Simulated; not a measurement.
# Zn3Sn2, r2SCANh: a self-consistent calculation at fixed positions

Program: an electronic-structure code (development build), plane waves with its own PAW datasets. The cell is a known structure type with other elements put in, at an estimated volume. It was generated, and needn't be a real material.

## Input

Lengths are in Å, energies in eV and positions fractional. Keys for the starting density, mixing and convergence are left out.

```yaml
crystal:
  lattice:
    - [2.176443, 3.769707, 0.0]
    - [-2.176443, 3.769707, 0.0]
    - [0.0, 0.0, 6.881045]
  atoms:
    - { symbol: Zn, position: [0.0, 0.0, 0.0] }
    - { symbol: Sn, position: [0.3333, 0.3334, 0.235] }
    - { symbol: Sn, position: [0.6667, 0.6666, 0.765] }
    - { symbol: Zn, position: [0.3333, 0.3334, 0.63] }
    - { symbol: Zn, position: [0.6667, 0.6666, 0.37] }
kpoints:
  mp_grid: { grid: [3, 3, 2], shift: [0, 0, 0] }
magnetization:
  spin_polarized: false
scf:
  occupations: { method: fermi_dirac }
hamiltonian:
  pseudopotentials: { kind: paw }
  xc: r2scanh
basis:
  ecutwfc: 500
```

## Result

The hybrid ran on the mesh above. Its free energy and density were then corrected to a 5×5×3 mesh, by adding the change that an r2SCAN run showed between the two meshes.

- Free energy: -22051.1468 eV per cell, -4410.2294 eV per atom (its zero depends on the PAW datasets)
- Valence electrons: 64
- k-points at the start of the run: 8
- Spin: not polarised

Electrons near each atom are the smooth valence density's integral over a sphere (radii in Å: Zn 1.40, Sn 1.40). The spheres may overlap, only waves up to 11 Å⁻¹ are summed, and the values aren't ionic charges.

| Atom | Electrons |
|---|---|
| Zn 1 | 11.02 |
| Sn 2 | 12.29 |
| Sn 3 | 12.29 |
| Zn 4 | 11.28 |
| Zn 5 | 11.28 |

Long-wave Fourier components of the smooth valence density, as its integral over the cell times exp(-iG·r), in electrons:

| h k l | d, Å | Re | Im |
|---|---|---|---|
| 0 0 1 | 6.881 | -1.76 | 0.00 |
| 0 1 0 | 3.770 | -9.69 | 0.00 |
| 1 0 0 | 3.770 | -9.67 | 0.00 |
| 1 1 0 | 3.770 | -9.67 | 0.00 |
| 0 0 2 | 3.441 | -9.98 | 0.00 |
| 0 1 1 | 3.306 | 10.1 | 0.00 |
| 0 1 -1 | 3.306 | 18.1 | 0.00 |
| 1 0 1 | 3.306 | 10.1 | 0.00 |
| 1 0 -1 | 3.306 | 18.1 | 0.00 |
| 1 1 1 | 3.306 | 18.1 | 0.00 |
| 1 1 -1 | 3.306 | 10.1 | 0.00 |
| 0 1 2 | 2.541 | -0.47 | 0.00 |
| 0 1 -2 | 2.541 | 30.3 | 0.00 |
| 1 0 2 | 2.541 | -0.48 | 0.00 |

This state isn't known to be the ground state.
